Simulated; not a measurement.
# Li15Cl16, PBE: a self-consistent calculation at fixed positions

Program: an electronic-structure code (development build), plane waves with its own PAW datasets. The cell is a crystal's, with a point defect. It was generated, and needn't be a real material.

## Input

Lengths are in Å, energies in eV and positions fractional. Keys for the starting density, mixing and convergence are left out.

```yaml
crystal:
  lattice:
    - [-5.13503729, 5.13503729, 5.13503729]
    - [5.13503729, -5.13503729, 5.13503729]
    - [5.13503729, 5.13503729, -5.13503729]
  atoms:
    - { symbol: Li, position: [0.0, 0.25, 0.75] }
    - { symbol: Li, position: [0.0, 0.5, 0.5] }
    - { symbol: Li, position: [0.0, 0.75, 0.25] }
    - { symbol: Li, position: [0.25, 0.0, 0.75] }
    - { symbol: Li, position: [0.25, 0.25, 0.5] }
    - { symbol: Li, position: [0.25, 0.5, 0.25] }
    - { symbol: Li, position: [0.25, 0.75, 0.0] }
    - { symbol: Li, position: [0.5, 0.0, 0.5] }
    - { symbol: Li, position: [0.5, 0.25, 0.25] }
    - { symbol: Li, position: [0.5, 0.5, 0.0] }
    - { symbol: Li, position: [0.5, 0.75, 0.75] }
    - { symbol: Li, position: [0.75, 0.0, 0.25] }
    - { symbol: Li, position: [0.75, 0.25, 0.0] }
    - { symbol: Li, position: [0.75, 0.5, 0.75] }
    - { symbol: Li, position: [0.75, 0.75, 0.5] }
    - { symbol: Cl, position: [0.5, 0.5, 0.5] }
    - { symbol: Cl, position: [0.5, 0.75, 0.25] }
    - { symbol: Cl, position: [0.5, 0.0, 0.0] }
    - { symbol: Cl, position: [0.5, 0.25, 0.75] }
    - { symbol: Cl, position: [0.75, 0.5, 0.25] }
    - { symbol: Cl, position: [0.749008494, 0.749008494, 0.0], spin: 0.1667 }
    - { symbol: Cl, position: [0.749008494, 0.0, 0.749008494], spin: 0.1667 }
    - { symbol: Cl, position: [0.75, 0.25, 0.5] }
    - { symbol: Cl, position: [0.0, 0.5, 0.0] }
    - { symbol: Cl, position: [0.0, 0.749008494, 0.749008494], spin: 0.1667 }
    - { symbol: Cl, position: [0.0, 0.0, 0.5] }
    - { symbol: Cl, position: [0.0, 0.250991506, 0.250991506], spin: 0.1667 }
    - { symbol: Cl, position: [0.25, 0.5, 0.75] }
    - { symbol: Cl, position: [0.25, 0.75, 0.5] }
    - { symbol: Cl, position: [0.250991506, 0.0, 0.250991506], spin: 0.1667 }
    - { symbol: Cl, position: [0.250991506, 0.250991506, 0.0], spin: 0.1667 }
kpoints:
  mp_grid: { grid: [3, 3, 3], shift: [0.0, 0.0, 0.0] }
magnetization:
  spin_polarized: true
scf:
  occupations: { method: fermi_dirac }
hamiltonian:
  pseudopotentials: { kind: paw }
  xc: pbe
basis:
  ecutwfc: 420
```

## Result

- Free energy: -20396.0302 eV per cell, -657.9365 eV per atom (its zero depends on the PAW datasets)
- Energy extrapolated to zero smearing: -20395.8676 eV per cell
- Valence electrons: 157
- k-points at the start of the run: 4
- Spin: collinear, with every site's spin moment under 0.01 μB

Electrons near each atom are the smooth valence density's integral over a sphere (radii in Å: Li 1.40, Cl 1.28). The spheres may overlap, only waves up to 11 Å⁻¹ are summed, and the values aren't ionic charges.

| Atom | Electrons |
|---|---|
| Li 1 | 2.64 |
| Li 2 | 2.66 |
| Li 3 | 2.64 |
| Li 4 | 2.64 |
| Li 5 | 2.64 |
| Li 6 | 2.64 |
| Li 7 | 2.64 |
| Li 8 | 2.66 |
| Li 9 | 2.64 |
| Li 10 | 2.66 |
| Li 11 | 2.64 |
| Li 12 | 2.64 |
| Li 13 | 2.64 |
| Li 14 | 2.64 |
| Li 15 | 2.64 |
| Cl 16 | 6.26 |
| Cl 17 | 6.26 |
| Cl 18 | 6.26 |
| Cl 19 | 6.26 |
| Cl 20 | 6.26 |
| Cl 21 | 6.21 |
| Cl 22 | 6.21 |
| Cl 23 | 6.26 |
| Cl 24 | 6.26 |
| Cl 25 | 6.21 |
| Cl 26 | 6.26 |
| Cl 27 | 6.21 |
| Cl 28 | 6.26 |
| Cl 29 | 6.26 |
| Cl 30 | 6.21 |
| Cl 31 | 6.21 |

Long-wave Fourier components of the smooth valence density, as its integral over the cell times exp(-iG·r), in electrons:

| h k l | d, Å | Re | Im |
|---|---|---|---|
| 0 0 1 | 7.262 | -2.69 | 0.00 |
| 0 1 0 | 7.262 | -2.69 | 0.00 |
| 0 1 -1 | 7.262 | -2.69 | 0.00 |
| 1 0 0 | 7.262 | -2.69 | 0.00 |
| 1 0 -1 | 7.262 | -2.69 | 0.00 |
| 1 -1 0 | 7.262 | -2.69 | 0.00 |
| 1 1 -1 | 5.135 | -2.23 | 0.00 |
| 1 -1 1 | 5.135 | -2.23 | 0.00 |
| 1 -1 -1 | 5.135 | -2.23 | 0.00 |
| 0 1 1 | 4.193 | -2.27 | 0.00 |
| 0 1 -2 | 4.193 | -2.27 | 0.00 |
| 0 2 -1 | 4.193 | -2.27 | 0.00 |
| 1 0 1 | 4.193 | -2.27 | 0.00 |
| 1 0 -2 | 4.193 | -2.27 | 0.00 |

This state isn't known to be the ground state.
